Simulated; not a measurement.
# Zn2Se2, r2SCAN: a self-consistent calculation at fixed positions

Program: an electronic-structure code (development build), plane waves with its own PAW datasets. The cell is strained, with displaced atoms. It was generated, and needn't be a real material.

## Input

Lengths are in Å, energies in eV and positions fractional. Keys for the starting density, mixing and convergence are left out.

```yaml
crystal:
  lattice:
    - [-2.898015, -0.000945, 2.899902]
    - [2.896992, 0.002043, 2.898879]
    - [0.002988, 5.800365, 0.001098]
  atoms:
    - { symbol: Zn, position: [0.008982, 0.499982, 0.252023] }
    - { symbol: Zn, position: [0.497418, 0.982381, 0.744315] }
    - { symbol: Se, position: [0.995879, 0.987212, 0.004061] }
    - { symbol: Se, position: [0.485307, 0.495886, 0.507306] }
kpoints:
  mp_grid: { grid: [5, 5, 3], shift: [0.0, 0.0, 0.0] }
magnetization:
  spin_polarized: false
scf:
  occupations: { method: fermi_dirac }
  lower_state_search: "off"
hamiltonian:
  pseudopotentials: { kind: paw }
  xc: r2scan
basis:
  ecutwfc: 500
```

## Result

- Free energy: -17610.8577 eV per cell, -4402.7144 eV per atom (its zero depends on the PAW datasets)
- Energy extrapolated to zero smearing: -17610.8577 eV per cell
- Valence electrons: 56
- k-points at the start of the run: 38
- Spin: not polarised

Electrons near each atom are the smooth valence density's integral over a sphere (radii in Å: Zn 1.40, Se 1.40). The spheres may overlap, only waves up to 11 Å⁻¹ are summed, and the values aren't ionic charges.

| Atom | Electrons |
|---|---|
| Zn 1 | 11.13 |
| Zn 2 | 11.15 |
| Se 3 | 15.07 |
| Se 4 | 15.09 |

Long-wave Fourier components of the smooth valence density, as its integral over the cell times exp(-iG·r), in electrons:

| h k l | d, Å | Re | Im |
|---|---|---|---|
| 0 0 1 | 5.800 | -0.49 | 0.28 |
| 1 0 0 | 4.100 | 0.04 | -1.56 |
| 0 1 0 | 4.098 | -0.10 | 1.77 |
| 0 1 1 | 3.349 | 22.2 | 18.1 |
| 1 0 -1 | 3.349 | 23.8 | 19.9 |
| 1 0 1 | 3.347 | 23.2 | -17.2 |
| 0 1 -1 | 3.345 | 24.0 | -15.6 |
| 0 0 2 | 2.900 | 4.76 | -1.91 |
| 1 1 0 | 2.899 | 4.74 | 1.81 |
| 1 -1 0 | 2.897 | 4.80 | 1.38 |
| 1 1 1 | 2.594 | 1.79 | 0.17 |
| 1 -1 -1 | 2.593 | 0.72 | -1.45 |
| 1 1 -1 | 2.593 | -1.01 | -0.34 |
| 1 -1 1 | 2.591 | 0.05 | -1.00 |

This state isn't known to be the ground state.
